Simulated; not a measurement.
# Zn13Co, a composed functional: a self-consistent calculation at fixed positions

Program: an electronic-structure code (development build), plane waves with its own PAW datasets. The cell is a known structure type with other elements put in, then strained and with its atoms displaced. It was generated, and needn't be a real material.

## Input

Lengths are in Å, energies in eV and positions fractional. Keys for the starting density, mixing and convergence are left out.

```yaml
crystal:
  lattice:
    - [3.427814, 3.792284, 4.204825]
    - [3.703922, -3.785456, 3.949777]
    - [3.032669, -0.246781, -4.098424]
  atoms:
    - { symbol: Zn, position: [0.992998, 0.983506, 0.01087] }
    - { symbol: Co, position: [0.955065, 0.980013, 0.497687] }
    - { symbol: Zn, position: [0.631031, 0.647683, 0.906977] }
    - { symbol: Zn, position: [0.379554, 0.414558, 0.063051] }
    - { symbol: Zn, position: [0.215946, 0.179426, 0.365979] }
    - { symbol: Zn, position: [0.802798, 0.726633, 0.63999] }
    - { symbol: Zn, position: [0.379777, 0.793723, 0.294686] }
    - { symbol: Zn, position: [0.252141, 0.609128, 0.706556] }
    - { symbol: Zn, position: [0.659638, 0.196984, 0.668373] }
    - { symbol: Zn, position: [0.811187, 0.335713, 0.301331] }
    - { symbol: Zn, position: [0.364794, 0.028654, 0.806441] }
    - { symbol: Zn, position: [0.989048, 0.651408, 0.186256] }
    - { symbol: Zn, position: [0.662297, 0.99127, 0.179414] }
    - { symbol: Zn, position: [0.057931, 0.336125, 0.834336] }
kpoints:
  mp_grid: { grid: [3, 3, 4], shift: [0.5, 0.5, 0.0] }
magnetization:
  spin_polarized: false
scf:
  occupations: { method: fermi_dirac }
  lower_state_search: "off"
hamiltonian:
  pseudopotentials: { kind: paw }
  xc: { exchange: slater, correlation: vwn5 }
basis:
  ecutwfc: 420
```

## Result

- Free energy: -47266.8768 eV per cell, -3376.2055 eV per atom (its zero depends on the PAW datasets)
- Energy extrapolated to zero smearing: -47266.8149 eV per cell
- Valence electrons: 173
- k-points at the start of the run: 19
- Spin: not polarised

Electrons near each atom are the smooth valence density's integral over a sphere (radii in Å: Zn 1.40, Co 1.39). The spheres may overlap, only waves up to 11 Å⁻¹ are summed, and the values aren't ionic charges.

| Atom | Electrons |
|---|---|
| Zn 1 | 11.61 |
| Co 2 | 16.97 |
| Zn 3 | 11.58 |
| Zn 4 | 11.51 |
| Zn 5 | 11.42 |
| Zn 6 | 11.48 |
| Zn 7 | 11.25 |
| Zn 8 | 11.41 |
| Zn 9 | 11.33 |
| Zn 10 | 11.34 |
| Zn 11 | 11.50 |
| Zn 12 | 11.50 |
| Zn 13 | 11.69 |
| Zn 14 | 11.44 |

Long-wave Fourier components of the smooth valence density, as its integral over the cell times exp(-iG·r), in electrons:

| h k l | d, Å | Re | Im |
|---|---|---|---|
| 0 1 0 | 6.203 | 15.8 | 3.12 |
| 1 0 0 | 6.091 | 14.8 | 3.94 |
| 1 1 0 | 5.291 | 2.14 | 5.28 |
| 0 0 1 | 4.963 | 3.14 | 0.06 |
| 1 0 -1 | 4.298 | -14.1 | -1.51 |
| 1 1 -1 | 4.082 | -9.26 | 5.65 |
| 0 1 -1 | 3.962 | -14.5 | 8.43 |
| 0 1 1 | 3.794 | -15.0 | -3.97 |
| 1 -1 0 | 3.775 | 11.0 | 8.28 |
| 1 0 1 | 3.514 | -9.93 | -10.4 |
| 1 1 1 | 3.286 | -10.8 | -6.10 |
| 1 2 0 | 3.220 | 4.75 | -1.14 |
| 2 1 0 | 3.172 | -0.24 | 9.77 |
| 1 -1 -1 | 3.159 | 5.04 | -1.23 |

This state isn't known to be the ground state.
